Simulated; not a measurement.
# B4Ti3, r2SCAN +U with spin-orbit coupling: a self-consistent calculation at fixed positions

Program: an electronic-structure code (development build), plane waves with its own PAW datasets. The cell is a known structure type with other elements put in, at an estimated volume. It was generated, and needn't be a real material.

## Input

Lengths are in Å, energies in eV and positions fractional. Keys for the starting density, mixing and convergence are left out.

```yaml
crystal:
  lattice:
    - [0.0, 0.0, 3.057132]
    - [3.10218, 0.0, 0.0]
    - [1.55109, 6.746986, -1.528566]
  atoms:
    - { symbol: B, position: [0.942, 0.558, 0.884] }
    - { symbol: B, position: [0.058, 0.442, 0.116] }
    - { symbol: Ti, position: [0.5, 0.0, 0.0], spin: 1, spin_axis: [0.21878, 0.95166, -0.2156] }
    - { symbol: Ti, position: [0.185, 0.815, 0.37], spin: -1, spin_axis: [0.21878, 0.95166, -0.2156] }
    - { symbol: Ti, position: [0.815, 0.185, 0.63], spin: 1, spin_axis: [0.21878, 0.95166, -0.2156] }
    - { symbol: B, position: [0.372, 0.628, 0.744] }
    - { symbol: B, position: [0.628, 0.372, 0.256] }
kpoints:
  mp_grid: { grid: [6, 6, 3], shift: [0.0, 0.0, 0.5] }
magnetization:
  noncollinear: true
  spin_orbit: true
scf:
  occupations: { method: fermi_dirac }
hamiltonian:
  pseudopotentials: { kind: paw_fr }
  xc: r2scan
  hubbard:
    projectors: all-electron-ortho-atomic
    sites: [{ species: Ti, l: d, u_eff: 3.33 }]
basis:
  ecutwfc: 500
```

## Result

- Free energy: -8133.3111 eV per cell, -1161.9016 eV per atom (its zero depends on the PAW datasets)
- Energy extrapolated to zero smearing: -8133.2813 eV per cell
- Valence electrons: 48
- k-points at the start of the run: 108
- Spin: spinor wavefunctions
- Total spin moment of the cell: about (0.2, 0.8, -0.2) μB

Electrons near each atom are the smooth valence density's integral over a sphere (radii in Å: B 1.15, Ti 1.40). The spheres may overlap, only waves up to 11 Å⁻¹ are summed, and the values aren't ionic charges. The spin moments are the program's own, under a smooth weight round each atom that overlaps its neighbours', so an atom can show some of a neighbour's spin and they needn't add up to the total.

| Atom | Electrons | Spin moment (x, y, z), μB |
|---|---|---|
| B 1 | 3.69 | 0.00, 0.00, 0.00 |
| B 2 | 3.69 | 0.00, -0.01, 0.00 |
| Ti 3 | 11.64 | 0.00, 0.01, 0.00 |
| Ti 4 | 11.37 | 0.07, 0.31, -0.07 |
| Ti 5 | 11.37 | 0.08, 0.35, -0.08 |
| B 6 | 3.33 | 0.00, -0.01, 0.00 |
| B 7 | 3.33 | 0.00, -0.01, 0.00 |

Eigenvalues of the Hubbard occupation matrices (spin and orbital together):

- Ti 3 3d: 0.25 0.25 0.26 0.27 0.27 0.27 0.30 0.30 0.33 0.33
- Ti 4 3d: 0.11 0.23 0.24 0.27 0.27 0.28 0.30 0.35 0.37 0.40
- Ti 5 3d: 0.14 0.21 0.25 0.26 0.27 0.27 0.28 0.35 0.38 0.40

Long-wave Fourier components of the smooth valence density, as its integral over the cell times exp(-iG·r), in electrons:

| h k l | d, Å | Re | Im |
|---|---|---|---|
| 0 0 1 | 6.747 | -0.28 | 0.00 |
| 0 0 2 | 3.373 | 3.93 | 0.01 |
| 0 1 0 | 3.023 | 8.44 | -0.07 |
| 0 1 1 | 3.023 | 8.44 | 0.07 |
| 1 0 0 | 2.982 | -0.79 | -0.07 |
| 1 0 -1 | 2.982 | -0.79 | 0.07 |
| 0 1 2 | 2.554 | -4.95 | -0.05 |
| 0 1 -1 | 2.554 | -4.95 | 0.05 |
| 1 0 1 | 2.528 | -15.2 | 0.05 |
| 1 0 -2 | 2.528 | -15.2 | -0.05 |
| 0 0 3 | 2.249 | 13.3 | -0.01 |
| 1 1 0 | 2.178 | 5.21 | 0.00 |
| 1 -1 -1 | 2.178 | 5.21 | 0.00 |
| 1 1 1 | 2.072 | -12.8 | 0.00 |

This state isn't known to be the ground state.
